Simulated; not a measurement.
# Rh2, r2SCAN: a self-consistent calculation at fixed positions

Program: an electronic-structure code (development build), plane waves with its own PAW datasets. The system is an isolated atom, molecule or cluster in a periodic box.

## Input

Lengths are in Å, energies in eV and positions fractional. Keys for the starting density, mixing and convergence are left out.

```yaml
crystal:
  lattice:
    - [10.559457, 0.0, 0.0]
    - [0.0, 12.626467, 0.0]
    - [0.0, 0.0, 12.019816]
  atoms:
    - { symbol: Rh, position: [0.475851, 0.238234, 0.795364] }
    - { symbol: Rh, position: [0.311025, 0.961254, 0.778725] }
kpoints:
  mp_grid: { grid: [1, 1, 1], shift: [0.0, 0.0, 0.0] }
magnetization:
  spin_polarized: false
scf:
  occupations: { method: fermi_dirac, width: 0.0708 }
  lower_state_search: "off"
hamiltonian:
  pseudopotentials: { kind: paw }
  xc: r2scan
basis:
  ecutwfc: 500
```

## Result

- Free energy: -12817.7054 eV per cell, -6408.8527 eV per atom (its zero depends on the PAW datasets)
- Energy extrapolated to zero smearing: -12817.5002 eV per cell
- Valence electrons: 34
- k-points at the start of the run: 1
- Spin: not polarised

Electrons near each atom are the smooth valence density's integral over a sphere (radii in Å: Rh 1.40). The spheres may overlap, only waves up to 11 Å⁻¹ are summed, and the values aren't ionic charges.

| Atom | Electrons |
|---|---|
| Rh 1 | 15.79 |
| Rh 2 | 15.79 |

Long-wave Fourier components of the smooth valence density, as its integral over the cell times exp(-iG·r), in electrons:

| h k l | d, Å | Re | Im |
|---|---|---|---|
| 0 1 0 | 12.627 | 17.3 | -12.5 |
| 0 0 1 | 12.020 | 7.59 | 32.0 |
| 1 0 0 | 10.559 | -22.2 | -17.6 |
| 0 1 1 | 8.706 | 14.7 | 12.7 |
| 0 1 -1 | 8.706 | -8.42 | -20.3 |
| 1 1 0 | 8.100 | -5.86 | -0.25 |
| 1 -1 0 | 8.100 | -8.08 | -28.7 |
| 1 0 1 | 7.933 | 11.3 | -24.2 |
| 1 0 -1 | 7.933 | -22.2 | 17.5 |
| 1 1 1 | 6.717 | -0.78 | -4.03 |
| 1 1 -1 | 6.717 | -1.97 | 6.98 |
| 1 -1 1 | 6.717 | 25.7 | -14.3 |
| 1 -1 -1 | 6.717 | -28.3 | 1.18 |
| 0 2 0 | 6.313 | -1.55 | 4.73 |

This state isn't known to be the ground state.
